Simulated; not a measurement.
# Bi4Cd4I4Se8, revPBE: a self-consistent calculation at fixed positions

Program: an electronic-structure code (development build), plane waves with its own PAW datasets. The cell is a crystal's, with a point defect. It was generated, and needn't be a real material.

## Input

Lengths are in Å, energies in eV and positions fractional. Keys for the starting density, mixing and convergence are left out.

```yaml
crystal:
  lattice:
    - [-0.006874, 8.401735, 0.115036]
    - [6.979573, -2.106033, 0.088067]
    - [-0.014391, -0.139969, -10.118587]
  atoms:
    - { symbol: Bi, position: [0.149824, 0.564659, 0.334947] }
    - { symbol: Bi, position: [0.642108, 0.595412, 0.304287] }
    - { symbol: Bi, position: [0.364308, 0.438136, 0.685033] }
    - { symbol: Bi, position: [0.853425, 0.413382, 0.682009] }
    - { symbol: Cd, position: [0.998987, 0.029649, 0.493604] }
    - { symbol: Cd, position: [0.489753, 0.993386, 0.489282] }
    - { symbol: Cd, position: [0.009677, 0.002527, 0.005064] }
    - { symbol: Cd, position: [0.509192, 0.001297, 0.998024] }
    - { symbol: I, position: [0.179805, 0.726516, 0.91458] }
    - { symbol: I, position: [0.684629, 0.716881, 0.921069] }
    - { symbol: Se, position: [0.334393, 0.29511, 0.079784] }
    - { symbol: I, position: [0.818439, 0.305409, 0.073157] }
    - { symbol: Se, position: [0.46015, 0.854335, 0.279493] }
    - { symbol: Se, position: [0.943977, 0.829607, 0.281705] }
    - { symbol: Se, position: [0.037884, 0.143266, 0.73132] }
    - { symbol: Se, position: [0.51628, 0.153352, 0.756214] }
    - { symbol: I, position: [0.176932, 0.703792, 0.562822] }
    - { symbol: Se, position: [0.666329, 0.713229, 0.563956] }
    - { symbol: Se, position: [0.324544, 0.272614, 0.446521] }
    - { symbol: Se, position: [0.820244, 0.298081, 0.438992] }
kpoints:
  mp_grid: { grid: [3, 3, 2], shift: [0.0, 0.0, 0.0] }
magnetization:
  spin_polarized: false
scf:
  occupations: { method: fermi_dirac }
  lower_state_search: "off"
hamiltonian:
  pseudopotentials: { kind: paw }
  xc: revpbe
basis:
  ecutwfc: 420
```

## Result

- Free energy: -156540.7820 eV per cell, -7827.0391 eV per atom (its zero depends on the PAW datasets)
- Energy extrapolated to zero smearing: -156540.7549 eV per cell
- Valence electrons: 336
- k-points at the start of the run: 10
- Spin: not polarised

Electrons near each atom are the smooth valence density's integral over a sphere (radii in Å: Bi 1.40, Cd 1.40, I 1.40, Se 1.40). The spheres may overlap, only waves up to 11 Å⁻¹ are summed, and the values aren't ionic charges.

| Atom | Electrons |
|---|---|
| Bi 1 | 12.79 |
| Bi 2 | 12.71 |
| Bi 3 | 12.69 |
| Bi 4 | 12.69 |
| Cd 5 | 18.77 |
| Cd 6 | 18.80 |
| Cd 7 | 18.51 |
| Cd 8 | 18.57 |
| I 9 | 15.10 |
| I 10 | 15.10 |
| Se 11 | 14.78 |
| I 12 | 15.09 |
| Se 13 | 15.14 |
| Se 14 | 15.06 |
| Se 15 | 14.99 |
| Se 16 | 14.93 |
| I 17 | 15.32 |
| Se 18 | 14.97 |
| Se 19 | 15.01 |
| Se 20 | 15.05 |

Long-wave Fourier components of the smooth valence density, as its integral over the cell times exp(-iG·r), in electrons:

| h k l | d, Å | Re | Im |
|---|---|---|---|
| 0 0 1 | 10.114 | -31.7 | 1.07 |
| 1 0 0 | 8.039 | -3.73 | -0.89 |
| 0 1 0 | 6.978 | 32.0 | 0.10 |
| 1 0 -1 | 6.392 | -7.34 | 3.92 |
| 1 -1 0 | 6.240 | 0.46 | -0.38 |
| 1 0 1 | 6.198 | 1.38 | 5.57 |
| 0 1 -1 | 5.793 | -4.56 | -0.78 |
| 0 1 1 | 5.695 | 33.7 | -1.24 |
| 1 -1 -1 | 5.330 | 0.17 | -8.35 |
| 1 -1 1 | 5.291 | 1.67 | -8.38 |
| 0 0 2 | 5.057 | 55.6 | 10.9 |
| 1 1 0 | 4.645 | -4.22 | -6.68 |
| 1 0 -2 | 4.343 | 1.59 | 0.12 |
| 1 1 -1 | 4.271 | 1.38 | -0.09 |

This state isn't known to be the ground state.
